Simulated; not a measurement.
# Bi2CaC2O8, a composed functional: a self-consistent calculation at fixed positions

Program: an electronic-structure code (development build), plane waves with its own PAW datasets. The cell is a slab in vacuum. It was generated, and needn't be a real material.

## Input

Lengths are in Å, energies in eV and positions fractional. Keys for the starting density, mixing and convergence are left out.

```yaml
crystal:
  lattice:
    - [3.695185, 0.0, 0.0]
    - [1.764136, -12.06758, 0.0]
    - [0.0, 0.0, 19.94895518]
  atoms:
    - { symbol: Bi, position: [0.714905, 0.600132, 0.43361815] }
    - { symbol: Bi, position: [0.32651, 0.344834, 0.4576306] }
    - { symbol: Ca, position: [0.544222, 0.906732, 0.52403122] }
    - { symbol: C, position: [0.963018, 0.113643, 0.48849759] }
    - { symbol: C, position: [0.160777, 0.692414, 0.57016595] }
    - { symbol: O, position: [0.787382, 0.433563, 0.48222662] }
    - { symbol: O, position: [0.320916, 0.382196, 0.57391252] }
    - { symbol: O, position: [0.996257, 0.033604, 0.52608339] }
    - { symbol: O, position: [0.936306, 0.115212, 0.42608748] }
    - { symbol: O, position: [0.107131, 0.778063, 0.52962668] }
    - { symbol: O, position: [0.074055, 0.837065, 0.46230287] }
    - { symbol: O, position: [0.885481, 0.214733, 0.52064117] }
    - { symbol: O, position: [0.213893, 0.59412, 0.53564621] }
kpoints:
  mp_grid: { grid: [5, 2, 1], shift: [0.5, 0.5, 0.0] }
magnetization:
  spin_polarized: false
scf:
  occupations: { method: fermi_dirac }
  lower_state_search: "off"
hamiltonian:
  pseudopotentials: { kind: paw }
  xc:
    exchange: { pbe: { weight: 1.0, kappa: 0.987, mu: 0.124 } }
    correlation: pbe
efield:
  axis: 3
  dipole_correction: true
basis:
  ecutwfc: 420
```

## Result

- Free energy: -31205.1768 eV per cell, -2400.3982 eV per atom (its zero depends on the PAW datasets)
- Energy extrapolated to zero smearing: -31205.0114 eV per cell
- Valence electrons: 96
- k-points at the start of the run: 5
- Spin: not polarised

Electrons near each atom are the smooth valence density's integral over a sphere (radii in Å: Bi 1.40, Ca 1.40, C 1.06, O 0.95). The spheres may overlap, only waves up to 11 Å⁻¹ are summed, and the values aren't ionic charges.

| Atom | Electrons |
|---|---|
| Bi 1 | 12.61 |
| Bi 2 | 12.66 |
| Ca 3 | 8.48 |
| C 4 | 6.09 |
| C 5 | 4.61 |
| O 6 | 5.58 |
| O 7 | 5.20 |
| O 8 | 6.05 |
| O 9 | 5.90 |
| O 10 | 5.95 |
| O 11 | 5.54 |
| O 12 | 5.71 |
| O 13 | 5.68 |

Long-wave Fourier components of the smooth valence density, as its integral over the cell times exp(-iG·r), in electrons:

| h k l | d, Å | Re | Im |
|---|---|---|---|
| 0 0 1 | 19.949 | -90.6 | -4.76 |
| 0 1 0 | 12.068 | -9.18 | -0.48 |
| 0 1 1 | 10.325 | 5.80 | 3.46 |
| 0 1 -1 | 10.325 | 9.74 | -2.36 |
| 0 0 2 | 9.975 | 76.0 | 8.10 |
| 0 1 2 | 7.688 | -0.19 | -6.23 |
| 0 1 -2 | 7.688 | -7.82 | 4.80 |
| 0 0 3 | 6.650 | -55.6 | -9.14 |
| 0 2 0 | 6.034 | -0.26 | 2.79 |
| 0 1 3 | 5.824 | -6.35 | 8.52 |
| 0 1 -3 | 5.824 | 4.49 | -6.76 |
| 0 2 1 | 5.775 | -3.73 | -4.81 |
| 0 2 -1 | 5.775 | 4.27 | -2.24 |
| 0 2 2 | 5.163 | 6.12 | 7.45 |

This state isn't known to be the ground state.
